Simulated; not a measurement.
# Cd2Sb2Na, r2SCAN: a self-consistent calculation at fixed positions

Program: an electronic-structure code (development build), plane waves with its own PAW datasets. The cell is a known structure type with other elements put in, at an estimated volume. It was generated, and needn't be a real material.

## Input

Lengths are in Å, energies in eV and positions fractional. Keys for the starting density, mixing and convergence are left out.

```yaml
crystal:
  lattice:
    - [2.303375, 3.989561, 0.0]
    - [-2.303375, 3.989561, 0.0]
    - [0.0, 0.0, 7.527959]
  atoms:
    - { symbol: Cd, position: [0.3333, 0.3334, 0.6297] }
    - { symbol: Cd, position: [0.6667, 0.6666, 0.3703] }
    - { symbol: Sb, position: [0.3333, 0.3334, 0.2387] }
    - { symbol: Sb, position: [0.6667, 0.6666, 0.7613] }
    - { symbol: Na, position: [0.0, 0.0, 0.0] }
kpoints:
  mp_grid: { grid: [5, 5, 3], shift: [0.0, 0.0, 0.5] }
magnetization:
  spin_polarized: false
scf:
  occupations: { method: methfessel_paxton, width: 0.0801 }
  lower_state_search: "off"
hamiltonian:
  pseudopotentials: { kind: paw }
  xc: r2scan
basis:
  ecutwfc: 500
```

## Result

- Free energy: -31024.4015 eV per cell, -6204.8803 eV per atom (its zero depends on the PAW datasets)
- Energy extrapolated to zero smearing: -31024.4012 eV per cell
- Valence electrons: 79
- k-points at the start of the run: 24
- Spin: not polarised

Electrons near each atom are the smooth valence density's integral over a sphere (radii in Å: Cd 1.40, Sb 1.40, Na 1.40). The spheres may overlap, only waves up to 11 Å⁻¹ are summed, and the values aren't ionic charges.

| Atom | Electrons |
|---|---|
| Cd 1 | 18.75 |
| Cd 2 | 18.75 |
| Sb 3 | 13.16 |
| Sb 4 | 13.16 |
| Na 5 | 8.24 |

Long-wave Fourier components of the smooth valence density, as its integral over the cell times exp(-iG·r), in electrons:

| h k l | d, Å | Re | Im |
|---|---|---|---|
| 0 0 1 | 7.528 | -15.2 | 0.00 |
| 0 1 0 | 3.990 | -19.3 | 0.00 |
| 1 0 0 | 3.990 | -19.3 | 0.00 |
| 1 1 0 | 3.990 | -19.3 | 0.00 |
| 0 0 2 | 3.764 | -15.4 | 0.00 |
| 0 1 1 | 3.525 | 17.7 | 0.00 |
| 0 1 -1 | 3.525 | 15.2 | 0.00 |
| 1 0 1 | 3.525 | 17.7 | 0.00 |
| 1 0 -1 | 3.525 | 15.1 | 0.00 |
| 1 1 1 | 3.525 | 15.1 | 0.00 |
| 1 1 -1 | 3.525 | 17.7 | 0.00 |
| 0 1 2 | 2.738 | -8.53 | 0.00 |
| 0 1 -2 | 2.738 | 39.0 | 0.00 |
| 1 0 2 | 2.738 | -8.55 | 0.00 |

This state isn't known to be the ground state.
